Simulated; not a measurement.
# MoO6CoSr2, HSE06: a self-consistent calculation at fixed positions

Program: an electronic-structure code (development build), plane waves with its own PAW datasets. The cell matches entry 1541625 of the Crystallography Open Database, at 0.992 times its volume per atom.

## Input

Lengths are in Å, energies in eV and positions fractional. Keys for the starting density, mixing and convergence are left out.

```yaml
crystal:
  lattice:
    - [0.0, 3.948408, 3.948408]
    - [3.948408, 0.0, 3.948408]
    - [3.948408, 3.948408, 0.0]
  atoms:
    - { symbol: Mo, position: [0.0, 0.0, 0.0] }
    - { symbol: O, position: [0.75, 0.25, 0.25] }
    - { symbol: O, position: [0.25, 0.75, 0.25] }
    - { symbol: O, position: [0.25, 0.75, 0.75] }
    - { symbol: O, position: [0.75, 0.25, 0.75] }
    - { symbol: O, position: [0.25, 0.25, 0.75] }
    - { symbol: O, position: [0.75, 0.75, 0.25] }
    - { symbol: Co, position: [0.5, 0.5, 0.5] }
    - { symbol: Sr, position: [0.25, 0.25, 0.25] }
    - { symbol: Sr, position: [0.75, 0.75, 0.75] }
kpoints:
  mp_grid: { grid: [2, 2, 2], shift: [0, 0, 0] }
magnetization:
  spin_polarized: false
scf:
  occupations: { method: gaussian, width: 0.0107 }
hamiltonian:
  pseudopotentials: { kind: paw }
  xc: hse06
basis:
  ecutwfc: 420
```

## Result

The hybrid ran on the mesh above. Its free energy and density were then corrected to a 4×4×4 mesh, by adding the change that a PBE run showed between the two meshes.

- Free energy: -20585.1134 eV per cell, -2058.5113 eV per atom (its zero depends on the PAW datasets)
- Valence electrons: 87
- k-points at the start of the run: 3
- Spin: not polarised

Electrons near each atom are the smooth valence density's integral over a sphere (radii in Å: Mo 1.40, O 0.95, Co 1.39, Sr 1.40). The spheres may overlap, only waves up to 11 Å⁻¹ are summed, and the values aren't ionic charges.

| Atom | Electrons |
|---|---|
| Mo 1 | 13.27 |
| O 2 | 5.74 |
| O 3 | 5.74 |
| O 4 | 5.74 |
| O 5 | 5.74 |
| O 6 | 5.74 |
| O 7 | 5.74 |
| Co 8 | 17.22 |
| Sr 9 | 7.99 |
| Sr 10 | 7.99 |

Long-wave Fourier components of the smooth valence density, as its integral over the cell times exp(-iG·r), in electrons:

| h k l | d, Å | Re | Im |
|---|---|---|---|
| 0 0 1 | 4.559 | -4.29 | 0.00 |
| 0 1 0 | 4.559 | -4.29 | 0.00 |
| 1 0 0 | 4.559 | -4.29 | 0.00 |
| 1 1 1 | 4.559 | -4.29 | 0.00 |
| 0 1 1 | 3.948 | 21.4 | 0.00 |
| 1 0 1 | 3.948 | 21.4 | 0.00 |
| 1 1 0 | 3.948 | 21.4 | 0.00 |
| 0 1 -1 | 2.792 | 18.7 | 0.00 |
| 1 0 -1 | 2.792 | 18.7 | 0.00 |
| 1 1 2 | 2.792 | 18.7 | 0.00 |
| 1 2 1 | 2.792 | 18.7 | 0.00 |
| 1 -1 0 | 2.792 | 18.7 | 0.00 |
| 2 1 1 | 2.792 | 18.7 | 0.00 |
| 0 1 2 | 2.381 | -5.26 | 0.00 |

This state isn't known to be the ground state.
